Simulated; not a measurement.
# Rb2S6C2H2, r2SCAN: a self-consistent calculation at fixed positions

Program: an electronic-structure code (development build), plane waves with its own PAW datasets. The cell is a known structure type with other elements put in, then strained and with its atoms displaced. It was generated, and needn't be a real material.

## Input

Lengths are in Å, energies in eV and positions fractional. Keys for the starting density, mixing and convergence are left out.

```yaml
crystal:
  lattice:
    - [-0.381702, 6.437183, -0.004332]
    - [8.042565, 3.123229, -0.09868]
    - [1.115034, -0.006165, -4.349197]
  atoms:
    - { symbol: Rb, position: [0.327366, 0.322637, 0.710189] }
    - { symbol: Rb, position: [0.66733, 0.678617, 0.288455] }
    - { symbol: S, position: [0.799154, 0.37625, 0.912403] }
    - { symbol: S, position: [0.209868, 0.616757, 0.092997] }
    - { symbol: S, position: [0.717706, 0.149456, 0.277675] }
    - { symbol: S, position: [0.277409, 0.846261, 0.73531] }
    - { symbol: S, position: [0.10095, 0.154971, 0.267629] }
    - { symbol: S, position: [0.901158, 0.843464, 0.731299] }
    - { symbol: C, position: [0.878833, 0.226892, 0.144702] }
    - { symbol: C, position: [0.121712, 0.764469, 0.862113] }
    - { symbol: H, position: [0.811816, 0.045703, 0.453045] }
    - { symbol: H, position: [0.192494, 0.962688, 0.539831] }
kpoints:
  mp_grid: { grid: [3, 3, 4], shift: [0.5, 0.5, 0.0] }
magnetization:
  spin_polarized: false
scf:
  occupations: { method: gaussian, width: 0.0557 }
  lower_state_search: "off"
hamiltonian:
  pseudopotentials: { kind: paw }
  xc: r2scan
basis:
  ecutwfc: 500
```

## Result

- Free energy: -12510.9903 eV per cell, -1042.5825 eV per atom (its zero depends on the PAW datasets)
- Energy extrapolated to zero smearing: -12510.9903 eV per cell
- Valence electrons: 64
- k-points at the start of the run: 19
- Spin: not polarised

Electrons near each atom are the smooth valence density's integral over a sphere (radii in Å: Rb 1.40, S 1.32, C 1.06, H 0.66). The spheres may overlap, only waves up to 11 Å⁻¹ are summed, and the values aren't ionic charges.

| Atom | Electrons |
|---|---|
| Rb 1 | 7.49 |
| Rb 2 | 7.49 |
| S 3 | 6.41 |
| S 4 | 6.43 |
| S 5 | 6.77 |
| S 6 | 6.76 |
| S 7 | 6.45 |
| S 8 | 6.43 |
| C 9 | 5.83 |
| C 10 | 5.87 |
| H 11 | 1.20 |
| H 12 | 1.08 |

Long-wave Fourier components of the smooth valence density, as its integral over the cell times exp(-iG·r), in electrons:

| h k l | d, Å | Re | Im |
|---|---|---|---|
| 0 1 0 | 7.933 | 0.06 | -0.03 |
| 1 0 0 | 6.110 | 7.74 | -0.29 |
| 1 1 0 | 5.823 | 8.93 | 0.14 |
| 0 0 1 | 4.336 | 4.56 | -0.18 |
| 0 1 1 | 4.303 | -10.6 | 0.12 |
| 1 -1 0 | 4.231 | 1.85 | 0.62 |
| 0 2 0 | 3.966 | -16.2 | -0.37 |
| 1 2 0 | 3.953 | 2.93 | 0.03 |
| 1 0 -1 | 3.710 | -6.83 | -0.54 |
| 1 1 1 | 3.653 | -3.95 | -0.32 |
| 0 1 -1 | 3.447 | -0.99 | 0.36 |
| 0 2 1 | 3.398 | -25.8 | -0.17 |
| 1 -1 -1 | 3.397 | -19.7 | 0.17 |
| 1 0 1 | 3.385 | 14.2 | -0.02 |

This state isn't known to be the ground state.
